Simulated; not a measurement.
# MnInNi2, PBE with spin-orbit coupling: a self-consistent calculation at fixed positions

Program: an electronic-structure code (development build), plane waves with its own PAW datasets. The cell matches entry 1537968 of the Crystallography Open Database, at 0.976 times its volume per atom.

## Input

Lengths are in Å, energies in eV and positions fractional. Keys for the starting density, mixing and convergence are left out.

```yaml
crystal:
  lattice:
    - [0.0, 3.012861, 3.012861]
    - [3.012861, 0.0, 3.012861]
    - [3.012861, 3.012861, 0.0]
  atoms:
    - { symbol: Mn, position: [0.5, 0.5, 0.5] }
    - { symbol: In, position: [0.0, 0.0, 0.0] }
    - { symbol: Ni, position: [0.25, 0.25, 0.25] }
    - { symbol: Ni, position: [0.75, 0.75, 0.75] }
kpoints:
  mp_grid: { grid: [5, 5, 5], shift: [0.0, 0.0, 0.0] }
magnetization:
  noncollinear: true
  spin_orbit: true
scf:
  occupations: { method: gaussian, width: 0.0312 }
hamiltonian:
  pseudopotentials: { kind: paw_fr }
  xc: pbe
basis:
  ecutwfc: 420
```

## Result

- Free energy: -21177.6550 eV per cell, -5294.4137 eV per atom (its zero depends on the PAW datasets)
- Energy extrapolated to zero smearing: -21177.6485 eV per cell
- Valence electrons: 64
- k-points at the start of the run: 10
- Spin: spinor wavefunctions, with every site's spin moment under 0.01 μB

Electrons near each atom are the smooth valence density's integral over a sphere (radii in Å: Mn 1.40, In 1.40, Ni 1.38). The spheres may overlap, only waves up to 11 Å⁻¹ are summed, and the values aren't ionic charges.

| Atom | Electrons |
|---|---|
| Mn 1 | 14.51 |
| In 2 | 11.86 |
| Ni 3 | 17.74 |
| Ni 4 | 17.74 |

Long-wave Fourier components of the smooth valence density, as its integral over the cell times exp(-iG·r), in electrons:

| h k l | d, Å | Re | Im |
|---|---|---|---|
| 1 1 1 | 3.479 | -2.78 | 0.00 |
| 0 0 1 | 3.479 | -2.78 | 0.00 |
| 0 1 0 | 3.479 | -2.78 | 0.00 |
| 1 0 0 | 3.479 | -2.78 | 0.00 |
| 0 1 1 | 3.013 | -9.31 | 0.00 |
| 1 0 1 | 3.013 | -9.31 | 0.00 |
| 1 1 0 | 3.013 | -9.31 | 0.00 |
| 1 1 2 | 2.130 | 35.1 | 0.00 |
| 1 2 1 | 2.130 | 35.1 | 0.00 |
| 1 -1 0 | 2.130 | 35.1 | 0.00 |
| 2 1 1 | 2.130 | 35.1 | 0.00 |
| 0 1 -1 | 2.130 | 35.1 | 0.00 |
| 1 0 -1 | 2.130 | 35.1 | 0.00 |
| 1 2 2 | 1.817 | -2.64 | 0.00 |

A later search on this cell and these settings reached a state 365 meV per atom lower, so the state above isn't the ground state.
